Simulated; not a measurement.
# VAgRb2Cl6, PBE: a self-consistent calculation at fixed positions

Program: an electronic-structure code (development build), plane waves with its own PAW datasets. The cell is a known structure type with other elements put in, at an estimated volume. It was generated, and needn't be a real material.

## Input

Lengths are in Å, energies in eV and positions fractional. Keys for the starting density, mixing and convergence are left out.

```yaml
crystal:
  lattice:
    - [0.0, 5.1415322, 5.1415322]
    - [5.1415322, 0.0, 5.1415322]
    - [5.1415322, 5.1415322, 0.0]
  atoms:
    - { symbol: V, position: [0.0, 0.0, 0.0], spin: 2.0 }
    - { symbol: Ag, position: [0.5, 0.5, 0.5] }
    - { symbol: Rb, position: [0.25, 0.25, 0.25] }
    - { symbol: Rb, position: [0.75, 0.75, 0.75] }
    - { symbol: Cl, position: [0.767430009, 0.232569991, 0.232569991] }
    - { symbol: Cl, position: [0.232569991, 0.767430009, 0.767430009] }
    - { symbol: Cl, position: [0.232569991, 0.767430009, 0.232569991] }
    - { symbol: Cl, position: [0.767430009, 0.232569991, 0.767430009] }
    - { symbol: Cl, position: [0.232569991, 0.232569991, 0.767430009] }
    - { symbol: Cl, position: [0.767430009, 0.767430009, 0.232569991] }
kpoints:
  mp_grid: { grid: [3, 3, 3], shift: [0.0, 0.0, 0.0] }
magnetization:
  spin_polarized: true
scf:
  occupations: { method: fermi_dirac, width: 0.0704 }
hamiltonian:
  pseudopotentials: { kind: paw }
  xc: pbe
basis:
  ecutwfc: 420
```

## Result

- Free energy: -23528.6678 eV per cell, -2352.8668 eV per atom (its zero depends on the PAW datasets)
- Energy extrapolated to zero smearing: -23528.6064 eV per cell
- Valence electrons: 92
- k-points at the start of the run: 4
- Spin: collinear
- Total spin moment of the cell: about 2.0 μB

Electrons near each atom are the smooth valence density's integral over a sphere (radii in Å: V 1.40, Ag 1.40, Rb 1.40, Cl 1.28). The spheres may overlap, only waves up to 11 Å⁻¹ are summed, and the values aren't ionic charges. The spin moments are the program's own, from other spheres that don't overlap.

| Atom | Electrons | Spin moment, μB |
|---|---|---|
| V 1 | 12.10 | 1.72 |
| Ag 2 | 17.83 | -0.01 |
| Rb 3 | 7.43 | 0.00 |
| Rb 4 | 7.43 | 0.00 |
| Cl 5 | 6.24 | -0.01 |
| Cl 6 | 6.24 | -0.01 |
| Cl 7 | 6.24 | -0.01 |
| Cl 8 | 6.24 | -0.01 |
| Cl 9 | 6.24 | -0.01 |
| Cl 10 | 6.24 | -0.01 |

Long-wave Fourier components of the smooth valence density, as its integral over the cell times exp(-iG·r), in electrons:

| h k l | d, Å | Re | Im |
|---|---|---|---|
| 0 0 1 | 5.937 | -1.73 | 0.00 |
| 0 1 0 | 5.937 | -1.73 | 0.00 |
| 1 0 0 | 5.937 | -1.73 | 0.00 |
| 1 1 1 | 5.937 | -1.73 | 0.00 |
| 0 1 1 | 5.141 | 25.3 | 0.00 |
| 1 0 1 | 5.141 | 25.3 | 0.00 |
| 1 1 0 | 5.141 | 25.3 | 0.00 |
| 0 1 -1 | 3.636 | 25.2 | 0.00 |
| 1 0 -1 | 3.636 | 25.2 | 0.00 |
| 1 1 2 | 3.636 | 25.2 | 0.00 |
| 1 -1 0 | 3.636 | 25.2 | 0.00 |
| 1 2 1 | 3.636 | 25.2 | 0.00 |
| 2 1 1 | 3.636 | 25.2 | 0.00 |
| 0 1 2 | 3.100 | -5.31 | 0.00 |

This state isn't known to be the ground state.
